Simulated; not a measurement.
# Ba2Sb4, PBE: a self-consistent calculation at fixed positions

Program: an electronic-structure code (development build), plane waves with its own PAW datasets. The cell is strained, with displaced atoms. It was generated, and needn't be a real material.

## Input

Lengths are in Å, energies in eV and positions fractional. Keys for the starting density, mixing and convergence are left out.

```yaml
crystal:
  lattice:
    - [5.087201, -0.019395, 0.062624]
    - [-0.016322, 4.299115, 0.046436]
    - [-1.744684, 0.105563, 8.984525]
  atoms:
    - { symbol: Ba, position: [0.410324, 0.24354, 0.269641] }
    - { symbol: Ba, position: [0.589988, 0.753749, 0.714335] }
    - { symbol: Sb, position: [0.851859, 0.255537, 0.021798] }
    - { symbol: Sb, position: [0.169414, 0.764096, 0.978112] }
    - { symbol: Sb, position: [0.036507, 0.242443, 0.595602] }
    - { symbol: Sb, position: [0.954062, 0.762214, 0.400004] }
kpoints:
  mp_grid: { grid: [4, 4, 2], shift: [0.0, 0.0, 0.0] }
magnetization:
  spin_polarized: false
scf:
  occupations: { method: fermi_dirac, width: 0.087 }
  lower_state_search: "off"
hamiltonian:
  pseudopotentials: { kind: paw }
  xc: pbe
basis:
  ecutwfc: 420
```

## Result

- Free energy: -37841.0512 eV per cell, -6306.8419 eV per atom (its zero depends on the PAW datasets)
- Energy extrapolated to zero smearing: -37841.0400 eV per cell
- Valence electrons: 80
- k-points at the start of the run: 20
- Spin: not polarised

Electrons near each atom are the smooth valence density's integral over a sphere (radii in Å: Ba 1.40, Sb 1.40). The spheres may overlap, only waves up to 11 Å⁻¹ are summed, and the values aren't ionic charges.

| Atom | Electrons |
|---|---|
| Ba 1 | 7.42 |
| Ba 2 | 7.41 |
| Sb 3 | 13.20 |
| Sb 4 | 13.19 |
| Sb 5 | 13.20 |
| Sb 6 | 13.19 |

Long-wave Fourier components of the smooth valence density, as the integral over the cell of the density times exp(-iG·r), in electrons:

| h k l | d, Å | Re | Im |
|---|---|---|---|
| 0 0 1 | 9.004 | 1.89 | -0.46 |
| 1 0 0 | 5.006 | 25.6 | -0.18 |
| 1 0 -1 | 4.750 | -3.87 | -1.46 |
| 0 0 2 | 4.502 | 18.8 | -0.89 |
| 0 1 0 | 4.298 | 2.39 | -0.06 |
| 1 0 1 | 4.077 | -3.87 | -1.77 |
| 0 1 1 | 3.912 | -1.04 | -0.46 |
| 0 1 -1 | 3.846 | -0.20 | -0.24 |
| 1 0 -2 | 3.691 | 23.4 | -0.95 |
| 1 -1 0 | 3.267 | -5.80 | 0.31 |
| 1 1 0 | 3.256 | 8.08 | -2.18 |
| 1 -1 -1 | 3.211 | -5.70 | -0.09 |
| 1 1 -1 | 3.164 | 4.13 | -1.98 |
| 0 1 2 | 3.143 | -19.4 | 0.31 |

This state isn't known to be the ground state.
